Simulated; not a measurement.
# Cd2Al4O8, r2SCAN: a self-consistent calculation at fixed positions

Program: an electronic-structure code (development build), plane waves with its own PAW datasets. The cell is disordered. It was generated, and needn't be a real material.

## Input

Lengths are in Å, energies in eV and positions fractional. Keys for the starting density, mixing and convergence are left out.

```yaml
crystal:
  lattice:
    - [4.806646, -0.285632, 0.059472]
    - [0.326796, 6.25764, 0.135384]
    - [-0.337629, 0.316465, 5.018162]
  atoms:
    - { symbol: Cd, position: [0.070254, 0.664395, 0.559047] }
    - { symbol: Cd, position: [0.779621, 0.367664, 0.279056] }
    - { symbol: Al, position: [0.118305, 0.048146, 0.259939] }
    - { symbol: Al, position: [0.173042, 0.081644, 0.747637] }
    - { symbol: Al, position: [0.974728, 0.724037, 0.044514] }
    - { symbol: Al, position: [0.478412, 0.623162, 0.930728] }
    - { symbol: O, position: [0.553308, 0.979502, 0.94307] }
    - { symbol: O, position: [0.782724, 0.903591, 0.708649] }
    - { symbol: O, position: [0.706068, 0.915117, 0.267502] }
    - { symbol: O, position: [0.814661, 0.176954, 0.92396] }
    - { symbol: O, position: [0.488364, 0.500803, 0.553149] }
    - { symbol: O, position: [0.58204, 0.087444, 0.50894] }
    - { symbol: O, position: [0.325616, 0.330513, 0.123089] }
    - { symbol: O, position: [0.384123, 0.782214, 0.263732] }
kpoints:
  mp_grid: { grid: [4, 3, 4], shift: [0.5, 0.5, 0.0] }
magnetization:
  spin_polarized: false
scf:
  occupations: { method: fermi_dirac, width: 0.1088 }
  lower_state_search: "off"
hamiltonian:
  pseudopotentials: { kind: paw }
  xc: r2scan
basis:
  ecutwfc: 500
```

## Result

- Free energy: -23222.6138 eV per cell, -1658.7581 eV per atom (its zero depends on the PAW datasets)
- Energy extrapolated to zero smearing: -23222.5061 eV per cell
- Valence electrons: 100
- k-points at the start of the run: 24
- Spin: not polarised

Electrons near each atom are the smooth valence density's integral over a sphere (radii in Å: Cd 1.40, Al 1.40, O 0.95). The spheres may overlap, only waves up to 11 Å⁻¹ are summed, and the values aren't ionic charges.

| Atom | Electrons |
|---|---|
| Cd 1 | 19.01 |
| Cd 2 | 18.96 |
| Al 3 | 2.47 |
| Al 4 | 2.20 |
| Al 5 | 2.59 |
| Al 6 | 2.30 |
| O 7 | 5.53 |
| O 8 | 5.60 |
| O 9 | 5.54 |
| O 10 | 5.55 |
| O 11 | 5.55 |
| O 12 | 5.47 |
| O 13 | 5.59 |
| O 14 | 5.62 |

Long-wave Fourier components of the smooth valence density, as the integral over the cell of the density times exp(-iG·r), in electrons:

| h k l | d, Å | Re | Im |
|---|---|---|---|
| 0 1 0 | 6.247 | -4.66 | 3.25 |
| 0 0 1 | 5.015 | -15.4 | -13.2 |
| 1 0 0 | 4.807 | 0.47 | 17.8 |
| 0 1 1 | 4.074 | -0.41 | -5.27 |
| 1 -1 0 | 3.814 | -25.0 | -0.56 |
| 1 1 0 | 3.806 | 5.86 | 15.2 |
| 0 1 -1 | 3.765 | 24.1 | -22.6 |
| 1 0 -1 | 3.575 | -16.1 | -3.94 |
| 1 0 1 | 3.374 | 0.00 | 8.26 |
| 1 -1 -1 | 3.185 | 12.3 | 3.25 |
| 0 2 0 | 3.124 | -2.49 | 7.44 |
| 1 1 1 | 3.036 | -21.6 | -17.2 |
| 1 1 -1 | 3.027 | 14.5 | -6.35 |
| 1 -1 1 | 2.905 | 6.23 | 19.0 |

This state isn't known to be the ground state.
